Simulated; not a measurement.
# Nb4Hf6Ga6, a composed functional: a self-consistent calculation at fixed positions

Program: an electronic-structure code (development build), plane waves with its own PAW datasets. The cell is strained, with displaced atoms. It was generated, and needn't be a real material.

## Input

Lengths are in Å, energies in eV and positions fractional. Keys for the starting density, mixing and convergence are left out.

```yaml
crystal:
  lattice:
    - [3.979281, 7.027407, 0.167931]
    - [-3.882704, 6.971649, 0.112599]
    - [0.038253, 0.111971, 5.481046]
  atoms:
    - { symbol: Nb, position: [0.315726, 0.35792, 0.982899] }
    - { symbol: Nb, position: [0.676047, 0.68123, 0.528063] }
    - { symbol: Nb, position: [0.684887, 0.64595, 0.036951] }
    - { symbol: Nb, position: [0.311807, 0.362475, 0.510764] }
    - { symbol: Hf, position: [0.263744, 0.758157, 0.265129] }
    - { symbol: Hf, position: [0.254167, 0.012043, 0.73357] }
    - { symbol: Hf, position: [0.02968, 0.247086, 0.253229] }
    - { symbol: Hf, position: [0.777401, 0.213813, 0.740824] }
    - { symbol: Hf, position: [0.694323, 0.050339, 0.191083] }
    - { symbol: Hf, position: [0.97707, 0.770083, 0.769747] }
    - { symbol: Ga, position: [0.586671, 0.368043, 0.294089] }
    - { symbol: Ga, position: [0.624395, 0.01674, 0.766269] }
    - { symbol: Ga, position: [0.997741, 0.586135, 0.226454] }
    - { symbol: Ga, position: [0.389878, 0.626112, 0.732343] }
    - { symbol: Ga, position: [0.383579, 0.996518, 0.279312] }
    - { symbol: Ga, position: [0.006499, 0.394373, 0.747362] }
kpoints:
  mp_grid: { grid: [3, 3, 4], shift: [0.5, 0.5, 0.5] }
magnetization:
  spin_polarized: false
scf:
  occupations: { method: fermi_dirac }
  lower_state_search: "off"
hamiltonian:
  pseudopotentials: { kind: paw }
  xc: { exchange: r2scan, correlation: pbe }
basis:
  ecutwfc: 500
```

## Result

- Free energy: -135378.2247 eV per cell, -8461.1390 eV per atom (its zero depends on the PAW datasets)
- Energy extrapolated to zero smearing: -135378.0701 eV per cell
- Valence electrons: 286
- k-points at the start of the run: 18
- Spin: not polarised

Electrons near each atom are the smooth valence density's integral over a sphere (radii in Å: Nb 1.40, Hf 1.40, Ga 1.40). The spheres may overlap, only waves up to 11 Å⁻¹ are summed, and the values aren't ionic charges.

| Atom | Electrons |
|---|---|
| Nb 1 | 11.46 |
| Nb 2 | 11.29 |
| Nb 3 | 11.31 |
| Nb 4 | 11.49 |
| Hf 5 | 23.85 |
| Hf 6 | 23.95 |
| Hf 7 | 23.97 |
| Hf 8 | 23.91 |
| Hf 9 | 24.15 |
| Hf 10 | 23.92 |
| Ga 11 | 12.64 |
| Ga 12 | 12.72 |
| Ga 13 | 12.57 |
| Ga 14 | 12.39 |
| Ga 15 | 12.63 |
| Ga 16 | 12.55 |

Long-wave Fourier components of the smooth valence density, as its integral over the cell times exp(-iG·r), in electrons:

| h k l | d, Å | Re | Im |
|---|---|---|---|
| 1 1 0 | 6.995 | 3.58 | 2.19 |
| 1 0 0 | 6.893 | 8.73 | -4.40 |
| 0 1 0 | 6.814 | 17.8 | -9.47 |
| 0 0 1 | 5.477 | 0.76 | 3.23 |
| 1 1 1 | 4.399 | -13.7 | 18.1 |
| 1 0 1 | 4.356 | -3.53 | 24.4 |
| 0 1 1 | 4.285 | -0.90 | 8.65 |
| 0 1 -1 | 4.253 | 9.47 | -7.07 |
| 1 1 -1 | 4.231 | 0.77 | 11.2 |
| 1 0 -1 | 4.223 | 14.2 | 0.10 |
| 2 1 0 | 4.035 | -53.5 | -8.82 |
| 1 2 0 | 3.987 | -10.4 | 1.63 |
| 1 -1 0 | 3.930 | -36.6 | 9.04 |
| 2 2 0 | 3.497 | -28.0 | 11.0 |

This state isn't known to be the ground state.
